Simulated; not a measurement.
# HOs2, a composed functional: a self-consistent calculation at fixed positions

Program: an electronic-structure code (development build), plane waves with its own PAW datasets. The cell is a known structure type with other elements put in, then strained and with its atoms displaced. It was generated, and needn't be a real material.

## Input

Lengths are in Å, energies in eV and positions fractional. Keys for the starting density, mixing and convergence are left out.

```yaml
crystal:
  lattice:
    - [-4.0e-06, 2.533101, 2.495179]
    - [2.511017, -0.000262, 2.495437]
    - [2.537608, 2.559949, -0.026853]
  atoms:
    - { symbol: H, position: [0.036408, 0.992797, 0.000173] }
    - { symbol: Os, position: [0.239348, 0.244715, 0.240877] }
    - { symbol: Os, position: [0.759048, 0.776288, 0.704364] }
kpoints:
  mp_grid: { grid: [6, 6, 6], shift: [0.5, 0.5, 0.5] }
magnetization:
  spin_polarized: false
scf:
  occupations: { method: fermi_dirac, width: 0.0196 }
  lower_state_search: "off"
hamiltonian:
  pseudopotentials: { kind: paw }
  xc: { exchange: r2scan, correlation: pbesol }
basis:
  ecutwfc: 500
```

## Result

- Free energy: -22832.8026 eV per cell, -7610.9342 eV per atom (its zero depends on the PAW datasets)
- Energy extrapolated to zero smearing: -22832.8007 eV per cell
- Valence electrons: 33
- k-points at the start of the run: 108
- Spin: not polarised

Electrons near each atom are the smooth valence density's integral over a sphere (radii in Å: H 0.66, Os 1.40). The spheres may overlap, only waves up to 11 Å⁻¹ are summed, and the values aren't ionic charges.

| Atom | Electrons |
|---|---|
| H 1 | 0.62 |
| Os 2 | 15.38 |
| Os 3 | 15.37 |

Long-wave Fourier components of the smooth valence density, as its integral over the cell times exp(-iG·r), in electrons:

| h k l | d, Å | Re | Im |
|---|---|---|---|
| 0 0 1 | 2.948 | -1.47 | -0.36 |
| 0 1 0 | 2.907 | 2.35 | -0.09 |
| 1 0 0 | 2.907 | 1.67 | -0.12 |
| 1 1 1 | 2.906 | -0.27 | -0.20 |
| 1 0 1 | 2.546 | -14.3 | -2.79 |
| 0 1 1 | 2.524 | -14.3 | -1.56 |
| 1 1 0 | 2.509 | -14.0 | 0.78 |
| 1 1 2 | 1.802 | 8.26 | 2.24 |
| 0 1 -1 | 1.797 | 8.10 | -1.87 |
| 1 0 -1 | 1.789 | 8.19 | -1.41 |
| 1 -1 0 | 1.783 | 8.36 | 0.48 |
| 2 1 1 | 1.778 | 8.20 | 0.79 |
| 1 2 1 | 1.770 | 8.14 | 0.31 |
| 1 0 2 | 1.543 | 1.10 | 0.25 |

This state isn't known to be the ground state.
